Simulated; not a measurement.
# ZnYb, PBE: a self-consistent calculation at fixed positions

Program: an electronic-structure code (development build), plane waves with its own PAW datasets. The cell is a slab in vacuum. It was generated, and needn't be a real material.

## Input

Lengths are in Å, energies in eV and positions fractional. Keys for the starting density, mixing and convergence are left out.

```yaml
crystal:
  lattice:
    - [3.701373, 0.0, 0.0]
    - [-0.036924, 3.750834, 0.0]
    - [0.0, 0.0, 14.773578]
  atoms:
    - { symbol: Zn, position: [0.487224, 0.490624, 0.062671] }
    - { symbol: Yb, position: [0.969503, 0.940634, 0.184427] }
kpoints:
  mp_grid: { grid: [5, 5, 1], shift: [0.0, 0.5, 0.0] }
magnetization:
  spin_polarized: false
scf:
  occupations: { method: fermi_dirac }
  lower_state_search: "off"
hamiltonian:
  pseudopotentials: { kind: paw }
  xc: pbe
basis:
  ecutwfc: 420
```

## Result

- Free energy: -17113.0774 eV per cell, -8556.5387 eV per atom (its zero depends on the PAW datasets)
- Energy extrapolated to zero smearing: -17113.0237 eV per cell
- Valence electrons: 36
- k-points at the start of the run: 13
- Spin: not polarised

Electrons near each atom are the smooth valence density's integral over a sphere (radii in Å: Zn 1.40, Yb 1.40). The spheres may overlap, only waves up to 11 Å⁻¹ are summed, and the values aren't ionic charges.

| Atom | Electrons |
|---|---|
| Zn 1 | 10.96 |
| Yb 2 | 21.98 |

Long-wave Fourier components of the smooth valence density, as its integral over the cell times exp(-iG·r), in electrons:

| h k l | d, Å | Re | Im |
|---|---|---|---|
| 0 0 1 | 14.774 | 20.3 | -26.0 |
| 0 0 2 | 7.387 | -7.11 | -24.2 |
| 0 0 3 | 4.925 | -15.3 | -2.97 |
| 0 1 0 | 3.751 | 7.70 | 6.13 |
| 1 0 0 | 3.701 | 8.60 | 2.72 |
| 0 0 4 | 3.693 | -1.59 | 8.95 |
| 0 1 1 | 3.635 | 4.08 | -9.67 |
| 0 1 -1 | 3.635 | -7.56 | 14.0 |
| 1 0 1 | 3.590 | 1.52 | -11.9 |
| 1 0 -1 | 3.590 | -4.17 | 13.3 |
| 0 1 2 | 3.344 | -12.9 | -10.2 |
| 0 1 -2 | 3.344 | -21.5 | 0.94 |
| 1 0 2 | 3.309 | -15.8 | -8.95 |
| 1 0 -2 | 3.309 | -19.6 | 3.51 |

This state isn't known to be the ground state.
